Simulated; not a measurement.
# Na4O4Pt2, r2SCAN: a self-consistent calculation at fixed positions

Program: an electronic-structure code (development build), plane waves with its own PAW datasets. The cell is strained, with displaced atoms. It was generated, and needn't be a real material.

## Input

Lengths are in Å, energies in eV and positions fractional. Keys for the starting density, mixing and convergence are left out.

```yaml
crystal:
  lattice:
    - [-2.264866, 1.6012, 4.699165]
    - [4.455754, -0.035799, -0.023732]
    - [-0.048705, 6.207799, 0.040795]
  atoms:
    - { symbol: Na, position: [0.640265, 0.319808, 0.835419] }
    - { symbol: Na, position: [0.638539, 0.324071, 0.341227] }
    - { symbol: Na, position: [0.362056, 0.683691, 0.660358] }
    - { symbol: Na, position: [0.360528, 0.682332, 0.160625] }
    - { symbol: O, position: [0.725422, 0.855906, 0.325152] }
    - { symbol: O, position: [0.727143, 0.873153, 0.819025] }
    - { symbol: O, position: [0.291433, 0.144581, 0.174635] }
    - { symbol: O, position: [0.2753, 0.138522, 0.687721] }
    - { symbol: Pt, position: [0.99869, 0.998463, 0.001308] }
    - { symbol: Pt, position: [0.995791, 0.996762, 0.501281] }
kpoints:
  mp_grid: { grid: [4, 5, 3], shift: [0.5, 0.0, 0.5] }
magnetization:
  spin_polarized: false
scf:
  occupations: { method: fermi_dirac }
  lower_state_search: "off"
hamiltonian:
  pseudopotentials: { kind: paw }
  xc: r2scan
basis:
  ecutwfc: 500
```

## Result

- Free energy: -33304.2389 eV per cell, -3330.4239 eV per atom (its zero depends on the PAW datasets)
- Energy extrapolated to zero smearing: -33304.2389 eV per cell
- Valence electrons: 96
- k-points at the start of the run: 30
- Spin: not polarised

Electrons near each atom are the smooth valence density's integral over a sphere (radii in Å: Na 1.40, O 0.95, Pt 1.40). The spheres may overlap, only waves up to 11 Å⁻¹ are summed, and the values aren't ionic charges.

| Atom | Electrons |
|---|---|
| Na 1 | 8.57 |
| Na 2 | 8.55 |
| Na 3 | 8.54 |
| Na 4 | 8.53 |
| O 5 | 5.77 |
| O 6 | 5.76 |
| O 7 | 5.72 |
| O 8 | 5.75 |
| Pt 9 | 17.36 |
| Pt 10 | 17.34 |

Long-wave Fourier components of the smooth valence density, as the integral over the cell of the density times exp(-iG·r), in electrons:

| h k l | d, Å | Re | Im |
|---|---|---|---|
| 0 0 1 | 5.868 | -0.03 | 0.42 |
| 1 0 0 | 4.677 | 4.99 | 0.66 |
| 1 0 1 | 4.428 | -0.05 | -0.55 |
| 1 -1 0 | 4.039 | 27.4 | -0.28 |
| 0 1 0 | 4.006 | 27.4 | 0.31 |
| 1 -1 1 | 3.590 | -0.54 | -0.43 |
| 0 1 1 | 3.527 | 0.85 | 0.16 |
| 1 0 -1 | 3.186 | -0.01 | -1.14 |
| 0 1 -1 | 3.126 | -0.06 | -1.32 |
| 1 -1 -1 | 3.114 | 0.15 | 0.01 |
| 1 0 2 | 2.957 | -0.81 | 0.56 |
| 0 0 2 | 2.934 | -1.35 | -0.21 |
| 2 -1 1 | 2.633 | 0.63 | -0.41 |
| 1 1 1 | 2.590 | -0.23 | 0.33 |

This state isn't known to be the ground state.
